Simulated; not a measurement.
# F6Sb, PBE: a self-consistent calculation at fixed positions

Program: an electronic-structure code (development build), plane waves with its own PAW datasets. The system is an isolated atom, molecule or cluster in a periodic box.

## Input

Lengths are in Å, energies in eV and positions fractional. Keys for the starting density, mixing and convergence are left out.

```yaml
crystal:
  lattice:
    - [13.888539, 0.0, 0.0]
    - [0.0, 13.427869, 0.0]
    - [0.0, 0.0, 13.766454]
  atoms:
    - { symbol: F, position: [0.495218569, 0.411904048, 0.598226712] }
    - { symbol: F, position: [0.424665822, 0.41573375, 0.431786898] }
    - { symbol: F, position: [0.398241573, 0.563724513, 0.544651116] }
    - { symbol: F, position: [0.601758427, 0.43659929, 0.452573783] }
    - { symbol: F, position: [0.57798136, 0.581883866, 0.567011216] }
    - { symbol: F, position: [0.504689451, 0.588095952, 0.401773288] }
    - { symbol: Sb, position: [0.497979462, 0.502468267, 0.500189728] }
kpoints:
  mp_grid: { grid: [1, 1, 1], shift: [0.0, 0.0, 0.0] }
magnetization:
  spin_polarized: false
scf:
  occupations: { method: fermi_dirac }
  lower_state_search: "off"
hamiltonian:
  pseudopotentials: { kind: paw }
  xc: pbe
basis:
  ecutwfc: 420
```

## Result

- Free energy: -11328.9469 eV per cell, -1618.4210 eV per atom (its zero depends on the PAW datasets)
- Energy extrapolated to zero smearing: -11328.8109 eV per cell
- Valence electrons: 57
- k-points at the start of the run: 1
- Spin: not polarised

Electrons near each atom are the smooth valence density's integral over a sphere (radii in Å: F 0.96, Sb 1.40). The spheres may overlap, only waves up to 11 Å⁻¹ are summed, and the values aren't ionic charges.

| Atom | Electrons |
|---|---|
| F 1 | 6.71 |
| F 2 | 6.72 |
| F 3 | 6.82 |
| F 4 | 6.71 |
| F 5 | 6.74 |
| F 6 | 6.75 |
| Sb 7 | 15.89 |

Long-wave Fourier components of the smooth valence density, as its integral over the cell times exp(-iG·r), in electrons:

| h k l | d, Å | Re | Im |
|---|---|---|---|
| 1 0 0 | 13.889 | -51.6 | -0.08 |
| 0 0 1 | 13.767 | -51.5 | -0.15 |
| 0 1 0 | 13.428 | -50.8 | 0.14 |
| 1 0 1 | 9.777 | 46.5 | 0.23 |
| 1 0 -1 | 9.777 | 46.6 | -0.05 |
| 1 1 0 | 9.654 | 45.8 | -0.06 |
| 1 -1 0 | 9.654 | 46.2 | 0.17 |
| 0 1 1 | 9.612 | 46.0 | -0.05 |
| 0 1 -1 | 9.612 | 46.3 | -0.28 |
| 1 1 1 | 7.904 | -42.2 | -0.06 |
| 1 1 -1 | 7.904 | -41.2 | 0.19 |
| 1 -1 1 | 7.904 | -41.3 | -0.30 |
| 1 -1 -1 | 7.904 | -42.1 | -0.12 |
| 2 0 0 | 6.944 | 37.7 | 0.20 |

This state isn't known to be the ground state.
